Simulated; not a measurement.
# Pt4Cd4Sr4, a composed functional: a self-consistent calculation at fixed positions

Program: an electronic-structure code (development build), plane waves with its own PAW datasets. The cell is strained, with displaced atoms. It was generated, and needn't be a real material.

## Input

Lengths are in Å, energies in eV and positions fractional. Keys for the starting density, mixing and convergence are left out.

```yaml
crystal:
  lattice:
    - [7.595607, -0.074602, 0.006715]
    - [-0.044097, 4.451656, 0.005175]
    - [0.007657, 0.009983, 8.613393]
  atoms:
    - { symbol: Pt, position: [0.258582, 0.212385, 0.381289] }
    - { symbol: Pt, position: [0.219539, 0.764444, 0.890957] }
    - { symbol: Pt, position: [0.777795, 0.255059, 0.127728] }
    - { symbol: Pt, position: [0.725466, 0.743626, 0.610477] }
    - { symbol: Cd, position: [0.140208, 0.266862, 0.058846] }
    - { symbol: Cd, position: [0.355784, 0.761282, 0.548826] }
    - { symbol: Cd, position: [0.641406, 0.254045, 0.426503] }
    - { symbol: Cd, position: [0.855987, 0.782545, 0.918728] }
    - { symbol: Sr, position: [0.016843, 0.26509, 0.694999] }
    - { symbol: Sr, position: [0.479661, 0.7588, 0.176178] }
    - { symbol: Sr, position: [0.527347, 0.257663, 0.822955] }
    - { symbol: Sr, position: [0.959513, 0.725508, 0.332123] }
kpoints:
  mp_grid: { grid: [3, 4, 2], shift: [0.5, 0.5, 0.5] }
magnetization:
  spin_polarized: false
scf:
  occupations: { method: fermi_dirac }
  lower_state_search: "off"
hamiltonian:
  pseudopotentials: { kind: paw }
  xc: { exchange: r2scan, correlation: pbe }
basis:
  ecutwfc: 500
```

## Result

- Free energy: -97437.3700 eV per cell, -8119.7808 eV per atom (its zero depends on the PAW datasets)
- Energy extrapolated to zero smearing: -97437.3034 eV per cell
- Valence electrons: 192
- k-points at the start of the run: 12
- Spin: not polarised

Electrons near each atom are the smooth valence density's integral over a sphere (radii in Å: Pt 1.40, Cd 1.40, Sr 1.40). The spheres may overlap, only waves up to 11 Å⁻¹ are summed, and the values aren't ionic charges.

| Atom | Electrons |
|---|---|
| Pt 1 | 17.01 |
| Pt 2 | 17.03 |
| Pt 3 | 17.01 |
| Pt 4 | 17.03 |
| Cd 5 | 18.85 |
| Cd 6 | 18.82 |
| Cd 7 | 18.84 |
| Cd 8 | 18.83 |
| Sr 9 | 8.08 |
| Sr 10 | 8.06 |
| Sr 11 | 8.04 |
| Sr 12 | 8.09 |

Long-wave Fourier components of the smooth valence density, as its integral over the cell times exp(-iG·r), in electrons:

| h k l | d, Å | Re | Im |
|---|---|---|---|
| 0 0 1 | 8.613 | -0.90 | -1.79 |
| 1 0 0 | 7.595 | 2.63 | 1.56 |
| 1 0 1 | 5.702 | 33.3 | 0.91 |
| 1 0 -1 | 5.691 | 34.7 | -4.41 |
| 0 1 0 | 4.451 | 4.38 | 0.02 |
| 0 0 2 | 4.307 | 33.3 | 7.81 |
| 0 1 1 | 3.958 | -38.9 | -1.66 |
| 0 1 -1 | 3.950 | 38.7 | -3.56 |
| 1 -1 0 | 3.874 | -1.02 | -1.41 |
| 1 1 0 | 3.807 | -0.80 | -4.45 |
| 2 0 0 | 3.797 | -41.7 | -2.14 |
| 1 0 2 | 3.749 | 11.6 | -5.36 |
| 1 0 -2 | 3.743 | -15.1 | -9.15 |
| 1 -1 -1 | 3.534 | 5.63 | 0.74 |

This state isn't known to be the ground state.
